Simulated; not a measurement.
# Ca8Sn4As4, a composed functional: a self-consistent calculation at fixed positions

Program: an electronic-structure code (development build), plane waves with its own PAW datasets. The cell is a known structure type with other elements put in, then strained and with its atoms displaced. It was generated, and needn't be a real material.

## Input

Lengths are in Å, energies in eV and positions fractional. Keys for the starting density, mixing and convergence are left out.

```yaml
crystal:
  lattice:
    - [0.019398, 5.794186, 5.905494]
    - [5.713584, 0.081822, 5.843071]
    - [5.742706, 5.760884, 0.052701]
  atoms:
    - { symbol: Ca, position: [0.268676, 0.232572, 0.202531] }
    - { symbol: Ca, position: [0.237727, 0.742709, 0.773715] }
    - { symbol: Ca, position: [0.232728, 0.242275, 0.775633] }
    - { symbol: Ca, position: [0.778938, 0.224087, 0.769258] }
    - { symbol: Ca, position: [0.800776, 0.19531, 0.239722] }
    - { symbol: Ca, position: [0.746496, 0.767402, 0.76825] }
    - { symbol: Ca, position: [0.224129, 0.829495, 0.23703] }
    - { symbol: Ca, position: [0.77573, 0.78401, 0.198097] }
    - { symbol: Sn, position: [0.984488, 0.010681, 0.992043] }
    - { symbol: Sn, position: [0.514942, 0.992311, 0.995324] }
    - { symbol: Sn, position: [0.992378, 0.96738, 0.513709] }
    - { symbol: Sn, position: [0.001644, 0.511925, 0.996362] }
    - { symbol: As, position: [0.483532, 0.50771, 0.512333] }
    - { symbol: As, position: [0.997685, 0.499589, 0.490921] }
    - { symbol: As, position: [0.504436, 0.514325, 0.997285] }
    - { symbol: As, position: [0.4772, 0.009588, 0.480362] }
kpoints:
  mp_grid: { grid: [3, 3, 3], shift: [0.5, 0.5, 0.5] }
magnetization:
  spin_polarized: false
scf:
  occupations: { method: fermi_dirac, width: 0.0744 }
  lower_state_search: "off"
hamiltonian:
  pseudopotentials: { kind: paw }
  xc: { exchange: r2scan, correlation: pbe }
basis:
  ecutwfc: 500
```

## Result

- Free energy: -58177.9088 eV per cell, -3636.1193 eV per atom (its zero depends on the PAW datasets)
- Energy extrapolated to zero smearing: -58177.7246 eV per cell
- Valence electrons: 196
- k-points at the start of the run: 14
- Spin: not polarised

Electrons near each atom are the smooth valence density's integral over a sphere (radii in Å: Ca 1.40, Sn 1.40, As 1.40). The spheres may overlap, only waves up to 11 Å⁻¹ are summed, and the values aren't ionic charges.

| Atom | Electrons |
|---|---|
| Ca 1 | 8.70 |
| Ca 2 | 8.70 |
| Ca 3 | 8.62 |
| Ca 4 | 8.73 |
| Ca 5 | 8.72 |
| Ca 6 | 8.76 |
| Ca 7 | 8.80 |
| Ca 8 | 8.79 |
| Sn 9 | 12.81 |
| Sn 10 | 12.66 |
| Sn 11 | 12.59 |
| Sn 12 | 12.53 |
| As 13 | 13.88 |
| As 14 | 13.92 |
| As 15 | 13.99 |
| As 16 | 14.00 |

Long-wave Fourier components of the smooth valence density, as its integral over the cell times exp(-iG·r), in electrons:

| h k l | d, Å | Re | Im |
|---|---|---|---|
| 1 1 1 | 6.718 | -1.10 | 2.74 |
| 1 0 0 | 6.687 | 4.79 | -0.40 |
| 0 0 1 | 6.638 | 8.63 | 1.70 |
| 0 1 0 | 6.592 | 9.11 | 3.67 |
| 1 1 0 | 5.847 | -0.20 | 3.61 |
| 1 0 1 | 5.736 | -0.10 | 4.22 |
| 0 1 1 | 5.718 | 0.79 | -7.66 |
| 2 1 1 | 4.136 | 0.94 | 1.04 |
| 1 0 -1 | 4.092 | 1.16 | 4.27 |
| 1 2 1 | 4.085 | -1.35 | -8.72 |
| 1 1 2 | 4.067 | -0.94 | 0.40 |
| 0 1 -1 | 4.054 | 2.88 | 6.25 |
| 1 -1 0 | 4.032 | 3.28 | 3.14 |
| 2 2 1 | 3.533 | -5.27 | -10.2 |

This state isn't known to be the ground state.
